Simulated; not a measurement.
# Ca2Zn2P2, PBE: a self-consistent calculation at fixed positions

Program: an electronic-structure code (development build), plane waves with its own PAW datasets. The cell is disordered. It was generated, and needn't be a real material.

## Input

Lengths are in Å, energies in eV and positions fractional. Keys for the starting density, mixing and convergence are left out.

```yaml
crystal:
  lattice:
    - [5.53126, -0.466351, 0.19901]
    - [0.075216, 5.490864, -0.235532]
    - [0.029483, -0.471421, 4.791575]
  atoms:
    - { symbol: Ca, position: [0.431133, 0.996198, 0.554094] }
    - { symbol: Ca, position: [0.913232, 0.647244, 0.402345] }
    - { symbol: Zn, position: [0.166537, 0.200834, 0.102769] }
    - { symbol: Zn, position: [0.450167, 0.618659, 0.020822] }
    - { symbol: P, position: [0.942305, 0.176759, 0.617531] }
    - { symbol: P, position: [0.684572, 0.215938, 0.060902] }
kpoints:
  mp_grid: { grid: [3, 4, 4], shift: [0.5, 0.0, 0.0] }
magnetization:
  spin_polarized: false
scf:
  occupations: { method: fermi_dirac, width: 0.0863 }
  lower_state_search: "off"
hamiltonian:
  pseudopotentials: { kind: paw }
  xc: pbe
basis:
  ecutwfc: 420
```

## Result

- Free energy: -11784.3880 eV per cell, -1964.0647 eV per atom (its zero depends on the PAW datasets)
- Energy extrapolated to zero smearing: -11784.3523 eV per cell
- Valence electrons: 54
- k-points at the start of the run: 26
- Spin: not polarised

Electrons near each atom are the smooth valence density's integral over a sphere (radii in Å: Ca 1.40, Zn 1.40, P 1.39). The spheres may overlap, only waves up to 11 Å⁻¹ are summed, and the values aren't ionic charges.

| Atom | Electrons |
|---|---|
| Ca 1 | 8.50 |
| Ca 2 | 8.44 |
| Zn 3 | 11.14 |
| Zn 4 | 11.04 |
| P 5 | 4.39 |
| P 6 | 4.32 |

Long-wave Fourier components of the smooth valence density, as its integral over the cell times exp(-iG·r), in electrons:

| h k l | d, Å | Re | Im |
|---|---|---|---|
| 1 0 0 | 5.536 | -3.23 | -6.92 |
| 0 1 0 | 5.430 | 1.10 | -3.41 |
| 0 0 1 | 4.763 | 5.64 | -8.33 |
| 1 -1 0 | 4.010 | 4.57 | 3.26 |
| 0 1 -1 | 3.853 | -7.10 | -10.3 |
| 1 1 0 | 3.756 | -5.70 | -11.6 |
| 1 0 1 | 3.685 | -8.97 | -12.8 |
| 1 0 -1 | 3.541 | -4.55 | -3.17 |
| 0 1 1 | 3.360 | -8.41 | -1.41 |
| 1 -1 1 | 3.287 | 12.6 | 7.99 |
| 1 1 -1 | 3.051 | 13.5 | -10.1 |
| 1 -1 -1 | 2.887 | 15.5 | 19.4 |
| 1 1 1 | 2.857 | 10.7 | -2.19 |
| 2 0 0 | 2.768 | 8.36 | 6.25 |

This state isn't known to be the ground state.
